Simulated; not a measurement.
# Ce4Rh4Sb4, PBE: a self-consistent calculation at fixed positions

Program: an electronic-structure code (development build), plane waves with its own PAW datasets. The cell matches entry 4001287 of the Crystallography Open Database, at 0.980 times its volume per atom.

## Input

Lengths are in Å, energies in eV and positions fractional. Keys for the starting density, mixing and convergence are left out.

```yaml
crystal:
  lattice:
    - [7.371897, 0.0, 0.0]
    - [0.0, 4.593778, 0.0]
    - [0.0, 0.0, 7.823825]
  atoms:
    - { symbol: Ce, position: [0.0117, 0.25, 0.7002] }
    - { symbol: Ce, position: [0.4883, 0.75, 0.2002] }
    - { symbol: Ce, position: [0.5117, 0.25, 0.7998] }
    - { symbol: Ce, position: [0.9883, 0.75, 0.2998] }
    - { symbol: Rh, position: [0.3032, 0.25, 0.4171] }
    - { symbol: Rh, position: [0.1968, 0.75, 0.9171] }
    - { symbol: Rh, position: [0.8032, 0.25, 0.0829] }
    - { symbol: Rh, position: [0.6968, 0.75, 0.5829] }
    - { symbol: Sb, position: [0.1892, 0.25, 0.0897] }
    - { symbol: Sb, position: [0.3108, 0.75, 0.5897] }
    - { symbol: Sb, position: [0.6892, 0.25, 0.4103] }
    - { symbol: Sb, position: [0.8108, 0.75, 0.9103] }
kpoints:
  mp_grid: { grid: [3, 4, 3], shift: [0.5, 0.5, 0.5] }
magnetization:
  spin_polarized: false
scf:
  occupations: { method: fermi_dirac }
  lower_state_search: "off"
hamiltonian:
  pseudopotentials: { kind: paw }
  xc: pbe
basis:
  ecutwfc: 420
```

## Result

- Free energy: -77863.5996 eV per cell, -6488.6333 eV per atom (its zero depends on the PAW datasets)
- Energy extrapolated to zero smearing: -77863.2785 eV per cell
- Valence electrons: 176
- k-points at the start of the run: 8
- Spin: not polarised

Electrons near each atom are the smooth valence density's integral over a sphere (radii in Å: Ce 1.40, Rh 1.40, Sb 1.40). The spheres may overlap, only waves up to 11 Å⁻¹ are summed, and the values aren't ionic charges.

| Atom | Electrons |
|---|---|
| Ce 1 | 9.36 |
| Ce 2 | 9.36 |
| Ce 3 | 9.36 |
| Ce 4 | 9.36 |
| Rh 5 | 16.34 |
| Rh 6 | 16.34 |
| Rh 7 | 16.34 |
| Rh 8 | 16.34 |
| Sb 9 | 13.35 |
| Sb 10 | 13.35 |
| Sb 11 | 13.35 |
| Sb 12 | 13.35 |

Long-wave Fourier components of the smooth valence density, as its integral over the cell times exp(-iG·r), in electrons:

| h k l | d, Å | Re | Im |
|---|---|---|---|
| 1 0 1 | 5.365 | 21.7 | 0.00 |
| 1 0 -1 | 5.365 | 21.7 | 0.00 |
| 0 1 1 | 3.961 | -23.6 | 0.00 |
| 0 1 -1 | 3.961 | 23.6 | 0.00 |
| 0 0 2 | 3.912 | 23.1 | 0.00 |
| 2 0 0 | 3.686 | -44.6 | 0.00 |
| 1 1 1 | 3.490 | 8.71 | 0.00 |
| 1 1 -1 | 3.490 | 8.71 | 0.00 |
| 1 -1 1 | 3.490 | -8.71 | 0.00 |
| 1 -1 -1 | 3.490 | -8.71 | 0.00 |
| 1 0 2 | 3.455 | 4.84 | 0.00 |
| 1 0 -2 | 3.455 | -4.84 | 0.00 |
| 2 0 1 | 3.334 | 3.08 | 0.00 |
| 2 0 -1 | 3.334 | -3.08 | 0.00 |

This state isn't known to be the ground state.
